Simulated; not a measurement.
# CaAu2Ge2, revPBE: a self-consistent calculation at fixed positions

Program: an electronic-structure code (development build), plane waves with its own PAW datasets. The cell is strained, with displaced atoms. It was generated, and needn't be a real material.

## Input

Lengths are in Å, energies in eV and positions fractional. Keys for the starting density, mixing and convergence are left out.

```yaml
crystal:
  lattice:
    - [0.045373, 4.45881, -0.080737]
    - [4.475132, 0.045373, 0.030217]
    - [2.225363, 2.345313, -5.02306]
  atoms:
    - { symbol: Ca, position: [0.9719, 0.044964, 0.021597] }
    - { symbol: Au, position: [0.74691, 0.246899, 0.476272] }
    - { symbol: Au, position: [0.29363, 0.769522, 0.461058] }
    - { symbol: Ge, position: [0.36277, 0.36382, 0.237579] }
    - { symbol: Ge, position: [0.636295, 0.670473, 0.77041] }
kpoints:
  mp_grid: { grid: [5, 5, 4], shift: [0.0, 0.0, 0.0] }
magnetization:
  spin_polarized: false
scf:
  occupations: { method: tetrahedron }
  lower_state_search: "off"
hamiltonian:
  pseudopotentials: { kind: paw }
  xc: revpbe
basis:
  ecutwfc: 420
```

## Result

- Free energy: -36738.3089 eV per cell, -7347.6618 eV per atom (its zero depends on the PAW datasets)
- Valence electrons: 76
- k-points at the start of the run: 51
- Spin: not polarised

Electrons near each atom are the smooth valence density's integral over a sphere (radii in Å: Ca 1.40, Au 1.40, Ge 1.40). The spheres may overlap, only waves up to 11 Å⁻¹ are summed, and the values aren't ionic charges.

| Atom | Electrons |
|---|---|
| Ca 1 | 8.45 |
| Au 2 | 18.03 |
| Au 3 | 18.00 |
| Ge 4 | 13.33 |
| Ge 5 | 13.08 |

Long-wave Fourier components of the smooth valence density, as its integral over the cell times exp(-iG·r), in electrons:

| h k l | d, Å | Re | Im |
|---|---|---|---|
| 0 0 1 | 4.995 | -20.8 | -7.30 |
| 1 0 1 | 4.127 | -8.62 | 0.89 |
| 0 1 0 | 4.105 | -4.00 | -0.68 |
| 0 1 1 | 4.062 | -13.8 | -0.37 |
| 1 0 0 | 4.014 | -12.0 | 1.73 |
| 1 1 1 | 3.190 | -0.05 | -4.28 |
| 1 -1 0 | 3.125 | 0.52 | 6.60 |
| 1 0 2 | 2.716 | 12.8 | -1.19 |
| 1 1 2 | 2.709 | 33.2 | 1.37 |
| 1 -1 1 | 2.693 | 25.7 | 4.14 |
| 0 1 -1 | 2.690 | 16.2 | -1.24 |
| 1 1 0 | 2.669 | 20.6 | -3.69 |
| 0 1 2 | 2.653 | 10.6 | -3.89 |
| 1 0 -1 | 2.621 | 20.5 | 0.59 |

This state isn't known to be the ground state.
